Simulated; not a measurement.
# Ge2Pd2Y2, PBE: a self-consistent calculation at fixed positions

Program: an electronic-structure code (development build), plane waves with its own PAW datasets. The cell is a known structure type with other elements put in, then strained and with its atoms displaced. It was generated, and needn't be a real material.

## Input

Lengths are in Å, energies in eV and positions fractional. Keys for the starting density, mixing and convergence are left out.

```yaml
crystal:
  lattice:
    - [2.165892, 3.706285, -0.009515]
    - [-2.133076, 3.687339, -0.011255]
    - [0.002884, -0.019873, 7.139512]
  atoms:
    - { symbol: Ge, position: [0.346302, 0.348669, 0.85061] }
    - { symbol: Ge, position: [0.671013, 0.661755, 0.314008] }
    - { symbol: Pd, position: [0.327259, 0.324581, 0.225882] }
    - { symbol: Pd, position: [0.651236, 0.656692, 0.775847] }
    - { symbol: "Y", position: [0.068435, 0.987883, 0.037621] }
    - { symbol: "Y", position: [0.995904, 0.967612, 0.517627] }
kpoints:
  mp_grid: { grid: [5, 5, 3], shift: [0.5, 0.5, 0.0] }
magnetization:
  spin_polarized: false
scf:
  occupations: { method: fermi_dirac }
  lower_state_search: "off"
hamiltonian:
  pseudopotentials: { kind: paw }
  xc: pbe
basis:
  ecutwfc: 420
```

## Result

- Free energy: -30237.5234 eV per cell, -5039.5872 eV per atom (its zero depends on the PAW datasets)
- Energy extrapolated to zero smearing: -30237.4617 eV per cell
- Valence electrons: 86
- k-points at the start of the run: 38
- Spin: not polarised

Electrons near each atom are the smooth valence density's integral over a sphere (radii in Å: Ge 1.40, Pd 1.40, Y 1.40). The spheres may overlap, only waves up to 11 Å⁻¹ are summed, and the values aren't ionic charges.

| Atom | Electrons |
|---|---|
| Ge 1 | 13.31 |
| Ge 2 | 13.22 |
| Pd 3 | 17.63 |
| Pd 4 | 17.51 |
| Y 5 | 9.17 |
| Y 6 | 8.87 |

Long-wave Fourier components of the smooth valence density, as its integral over the cell times exp(-iG·r), in electrons:

| h k l | d, Å | Re | Im |
|---|---|---|---|
| 0 0 1 | 7.139 | 7.60 | -2.67 |
| 1 0 0 | 3.731 | -13.0 | -2.94 |
| 0 1 0 | 3.702 | -12.6 | 1.44 |
| 1 1 0 | 3.697 | -9.16 | -1.65 |
| 0 0 2 | 3.570 | -23.8 | 13.8 |
| 1 0 -1 | 3.309 | 2.38 | -8.84 |
| 1 0 1 | 3.304 | -10.7 | -13.3 |
| 0 1 -1 | 3.291 | 3.29 | -7.22 |
| 1 1 -1 | 3.290 | -7.22 | 1.53 |
| 0 1 1 | 3.282 | -9.94 | -10.9 |
| 1 1 1 | 3.275 | 2.93 | 9.50 |
| 1 0 -2 | 2.582 | 27.1 | 7.10 |
| 1 0 2 | 2.576 | 17.4 | -14.9 |
| 1 1 -2 | 2.575 | 17.9 | 11.7 |

This state isn't known to be the ground state.
